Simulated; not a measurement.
# Ba2H4Sb4, a composed functional: a self-consistent calculation at fixed positions

Program: an electronic-structure code (development build), plane waves with its own PAW datasets. The cell is a known structure type with other elements put in, at an estimated volume. It was generated, and needn't be a real material.

## Input

Lengths are in Å, energies in eV and positions fractional. Keys for the starting density, mixing and convergence are left out.

```yaml
crystal:
  lattice:
    - [4.560453, 0.0, 0.0]
    - [0.0, 4.560453, 0.0]
    - [0.0, 0.0, 10.667853]
  atoms:
    - { symbol: Ba, position: [0.25, 0.25, 0.74427] }
    - { symbol: Ba, position: [0.75, 0.75, 0.25573] }
    - { symbol: H, position: [0.25, 0.25, 0.13212] }
    - { symbol: H, position: [0.75, 0.75, 0.86788] }
    - { symbol: H, position: [0.75, 0.25, 0.5] }
    - { symbol: H, position: [0.25, 0.75, 0.5] }
    - { symbol: Sb, position: [0.25, 0.25, 0.3756] }
    - { symbol: Sb, position: [0.75, 0.75, 0.6244] }
    - { symbol: Sb, position: [0.75, 0.25, 0.0] }
    - { symbol: Sb, position: [0.25, 0.75, 0.0] }
kpoints:
  mp_grid: { grid: [4, 4, 2], shift: [0.0, 0.0, 0.5] }
magnetization:
  spin_polarized: false
scf:
  occupations: { method: fermi_dirac }
  lower_state_search: "off"
hamiltonian:
  pseudopotentials: { kind: paw }
  xc: { exchange: r2scan, correlation: pbe }
basis:
  ecutwfc: 500
```

## Result

- Free energy: -37984.7246 eV per cell, -3798.4725 eV per atom (its zero depends on the PAW datasets)
- Energy extrapolated to zero smearing: -37984.6648 eV per cell
- Valence electrons: 84
- k-points at the start of the run: 6
- Spin: not polarised

Electrons near each atom are the smooth valence density's integral over a sphere (radii in Å: Ba 1.40, H 0.66, Sb 1.40). The spheres may overlap, only waves up to 11 Å⁻¹ are summed, and the values aren't ionic charges.

| Atom | Electrons |
|---|---|
| Ba 1 | 7.39 |
| Ba 2 | 7.39 |
| H 3 | 0.48 |
| H 4 | 0.48 |
| H 5 | 0.46 |
| H 6 | 0.46 |
| Sb 7 | 12.99 |
| Sb 8 | 12.99 |
| Sb 9 | 13.01 |
| Sb 10 | 13.01 |

Long-wave Fourier components of the smooth valence density, as its integral over the cell times exp(-iG·r), in electrons:

| h k l | d, Å | Re | Im |
|---|---|---|---|
| 0 0 1 | 10.668 | 6.97 | 0.00 |
| 0 0 2 | 5.334 | 12.9 | 0.00 |
| 0 1 1 | 4.193 | -6.07 | 0.00 |
| 0 1 -1 | 4.193 | 6.07 | 0.00 |
| 1 0 1 | 4.193 | -6.07 | 0.00 |
| 1 0 -1 | 4.193 | 6.07 | 0.00 |
| 0 0 3 | 3.556 | 32.4 | 0.00 |
| 0 1 2 | 3.466 | 17.8 | 0.00 |
| 0 1 -2 | 3.466 | -17.8 | 0.00 |
| 1 0 2 | 3.466 | 17.8 | 0.00 |
| 1 0 -2 | 3.466 | -17.8 | 0.00 |
| 1 1 0 | 3.225 | -7.47 | 0.00 |
| 1 -1 0 | 3.225 | 7.47 | 0.00 |
| 1 1 1 | 3.087 | 29.0 | 0.00 |

This state isn't known to be the ground state.
